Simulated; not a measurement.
# HoC2, PBE: a self-consistent calculation at fixed positions

Program: an electronic-structure code (development build), plane waves with its own PAW datasets. The cell is a known structure type with other elements put in, then strained and with its atoms displaced. It was generated, and needn't be a real material.

## Input

Lengths are in Å, energies in eV and positions fractional. Keys for the starting density, mixing and convergence are left out.

```yaml
crystal:
  lattice:
    - [-0.028723, 3.649638, -0.009385]
    - [3.649779, -0.028723, -0.0054]
    - [1.815072, 1.818355, -3.086609]
  atoms:
    - { symbol: Ho, position: [0.008225, 0.000224, 0.999375] }
    - { symbol: C, position: [0.387347, 0.390216, 0.21406] }
    - { symbol: C, position: [0.603541, 0.604543, 0.787734] }
kpoints:
  mp_grid: { grid: [6, 6, 6], shift: [0.5, 0.0, 0.0] }
magnetization:
  spin_polarized: false
scf:
  occupations: { method: fermi_dirac }
  lower_state_search: "off"
hamiltonian:
  pseudopotentials: { kind: paw }
  xc: pbe
basis:
  ecutwfc: 420
```

## Result

- Free energy: -11819.2884 eV per cell, -3939.7628 eV per atom (its zero depends on the PAW datasets)
- Energy extrapolated to zero smearing: -11818.9739 eV per cell
- Valence electrons: 29
- k-points at the start of the run: 108
- Spin: not polarised

Electrons near each atom are the smooth valence density's integral over a sphere (radii in Å: Ho 1.40, C 1.06). The spheres may overlap, only waves up to 11 Å⁻¹ are summed, and the values aren't ionic charges.

| Atom | Electrons |
|---|---|
| Ho 1 | 19.00 |
| C 2 | 4.19 |
| C 3 | 4.19 |

Long-wave Fourier components of the smooth valence density, as the integral over the cell of the density times exp(-iG·r), in electrons:

| h k l | d, Å | Re | Im |
|---|---|---|---|
| 1 0 1 | 3.147 | 10.1 | -0.76 |
| 0 1 1 | 3.144 | 10.1 | -0.01 |
| 0 1 0 | 3.135 | 10.1 | -0.08 |
| 1 0 0 | 3.132 | 10.1 | -0.84 |
| 0 0 1 | 3.079 | 14.7 | 0.05 |
| 1 -1 0 | 2.601 | 16.3 | -0.56 |
| 1 1 1 | 2.560 | 16.0 | -0.43 |
| 1 -1 1 | 1.988 | 9.86 | -0.43 |
| 1 -1 -1 | 1.986 | 9.80 | -0.50 |
| 1 1 2 | 1.974 | 9.77 | -0.40 |
| 1 1 0 | 1.963 | 9.64 | -0.47 |
| 0 2 1 | 1.825 | 10.3 | 0.06 |
| 2 0 1 | 1.825 | 10.2 | -0.72 |
| 1 0 2 | 1.793 | 8.74 | -0.34 |

This state isn't known to be the ground state. Spin polarisation was switched off, and a magnetic state may lie much lower.
